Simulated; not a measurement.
# OsO2K2Cl4, a composed functional: a self-consistent calculation at fixed positions

Program: an electronic-structure code (development build), plane waves with its own PAW datasets. The cell is strained, with displaced atoms. It was generated, and needn't be a real material.

## Input

Lengths are in Å, energies in eV and positions fractional. Keys for the starting density, mixing and convergence are left out.

```yaml
crystal:
  lattice:
    - [-3.516381, 3.664326, 4.534863]
    - [3.608903, -3.479116, 4.460818]
    - [3.494032, 3.456767, -4.386907]
  atoms:
    - { symbol: Os, position: [0.998859, 0.9982, 0.994069] }
    - { symbol: O, position: [0.196589, 0.207393, 0.991981] }
    - { symbol: O, position: [0.782331, 0.758796, 0.985926] }
    - { symbol: K, position: [0.72315, 0.228844, 0.46739] }
    - { symbol: K, position: [0.248162, 0.74152, 0.480614] }
    - { symbol: Cl, position: [0.226198, 0.237146, 0.455116] }
    - { symbol: Cl, position: [0.216292, 0.751009, 0.976597] }
    - { symbol: Cl, position: [0.772353, 0.778067, 0.518665] }
    - { symbol: Cl, position: [0.806918, 0.271441, 0.031463] }
kpoints:
  mp_grid: { grid: [2, 2, 2], shift: [0, 0, 0] }
magnetization:
  spin_polarized: false
scf:
  occupations: { method: gaussian, width: 0.0579 }
hamiltonian:
  pseudopotentials: { kind: paw }
  xc:
    exchange: pbe
    correlation: pbe
    exx: { coeff: 0.286, omega: 0.101 }
basis:
  ecutwfc: 420
```

## Result

The hybrid ran on the mesh above. Its free energy and density were then corrected to a 3×3×4 mesh, by adding the change that a PBE run showed between the two meshes.

- Free energy: -19923.5522 eV per cell, -2213.7280 eV per atom (its zero depends on the PAW datasets)
- Valence electrons: 74
- k-points at the start of the run: 8
- Spin: not polarised

Electrons near each atom are the smooth valence density's integral over a sphere (radii in Å: Os 1.40, O 0.95, K 1.40, Cl 1.28). The spheres may overlap, only waves up to 11 Å⁻¹ are summed, and the values aren't ionic charges.

| Atom | Electrons |
|---|---|
| Os 1 | 15.04 |
| O 2 | 5.56 |
| O 3 | 5.44 |
| K 4 | 7.79 |
| K 5 | 7.79 |
| Cl 6 | 6.30 |
| Cl 7 | 6.29 |
| Cl 8 | 6.27 |
| Cl 9 | 6.28 |

Long-wave Fourier components of the smooth valence density, as its integral over the cell times exp(-iG·r), in electrons:

| h k l | d, Å | Re | Im |
|---|---|---|---|
| 1 0 0 | 5.696 | 19.9 | 0.02 |
| 0 1 0 | 5.630 | 16.2 | 0.43 |
| 1 0 -1 | 5.516 | 18.6 | -0.51 |
| 0 1 -1 | 5.470 | 17.0 | -0.39 |
| 1 -1 0 | 5.044 | 9.73 | 0.15 |
| 0 0 1 | 5.010 | 9.77 | -2.20 |
| 1 1 -1 | 4.494 | 9.66 | -3.97 |
| 1 -1 1 | 3.558 | 14.9 | 1.55 |
| 1 -1 -1 | 3.551 | 14.0 | -3.36 |
| 1 1 0 | 3.421 | 12.0 | -0.03 |
| 2 0 -1 | 3.380 | 13.4 | -0.22 |
| 0 2 -1 | 3.332 | 11.7 | -1.62 |
| 1 1 -2 | 3.275 | 12.1 | -1.45 |
| 1 0 1 | 3.036 | 12.8 | 0.46 |

This state isn't known to be the ground state.
